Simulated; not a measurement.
# Ir2Se2, BLYP: a self-consistent calculation at fixed positions

Program: an electronic-structure code (development build), plane waves with its own PAW datasets. The cell is a known structure type with other elements put in, at an estimated volume. It was generated, and needn't be a real material.

## Input

Lengths are in Å, energies in eV and positions fractional. Keys for the starting density, mixing and convergence are left out.

```yaml
crystal:
  lattice:
    - [5.08535006, 0.0, 0.0]
    - [0.0, 5.08535006, 0.0]
    - [0.0, 0.0, 6.32444672]
  atoms:
    - { symbol: Ir, position: [0.0, 0.5, 0.0] }
    - { symbol: Ir, position: [0.5, 0.0, 0.5] }
    - { symbol: Se, position: [0.0, 0.0, 0.25] }
    - { symbol: Se, position: [0.0, 0.0, 0.75] }
kpoints:
  mp_grid: { grid: [4, 4, 3], shift: [0.0, 0.0, 0.0] }
magnetization:
  spin_polarized: false
scf:
  occupations: { method: fermi_dirac, width: 0.0341 }
  lower_state_search: "off"
hamiltonian:
  pseudopotentials: { kind: paw }
  xc: blyp
basis:
  ecutwfc: 420
```

## Result

- Free energy: -34874.9988 eV per cell, -8718.7497 eV per atom (its zero depends on the PAW datasets)
- Energy extrapolated to zero smearing: -34874.9553 eV per cell
- Valence electrons: 66
- k-points at the start of the run: 12
- Spin: not polarised

Electrons near each atom are the smooth valence density's integral over a sphere (radii in Å: Ir 1.40, Se 1.40). The spheres may overlap, only waves up to 11 Å⁻¹ are summed, and the values aren't ionic charges.

| Atom | Electrons |
|---|---|
| Ir 1 | 15.31 |
| Ir 2 | 15.31 |
| Se 3 | 14.63 |
| Se 4 | 14.63 |

Long-wave Fourier components of the smooth valence density, as its integral over the cell times exp(-iG·r), in electrons:

| h k l | d, Å | Re | Im |
|---|---|---|---|
| 0 1 0 | 5.085 | 27.2 | 0.00 |
| 1 0 0 | 5.085 | 27.2 | 0.00 |
| 0 1 1 | 3.963 | -24.5 | 0.00 |
| 0 1 -1 | 3.963 | -24.5 | 0.00 |
| 1 0 1 | 3.963 | 24.5 | 0.00 |
| 1 0 -1 | 3.963 | 24.5 | 0.00 |
| 1 1 0 | 3.596 | 0.84 | 0.00 |
| 1 -1 0 | 3.596 | 0.84 | 0.00 |
| 0 0 2 | 3.162 | -1.61 | 0.00 |
| 0 1 2 | 2.685 | -20.0 | 0.00 |
| 0 1 -2 | 2.685 | -20.0 | 0.00 |
| 1 0 2 | 2.685 | -20.0 | 0.00 |
| 1 0 -2 | 2.685 | -20.0 | 0.00 |
| 0 2 0 | 2.543 | 35.7 | 0.00 |

This state isn't known to be the ground state.
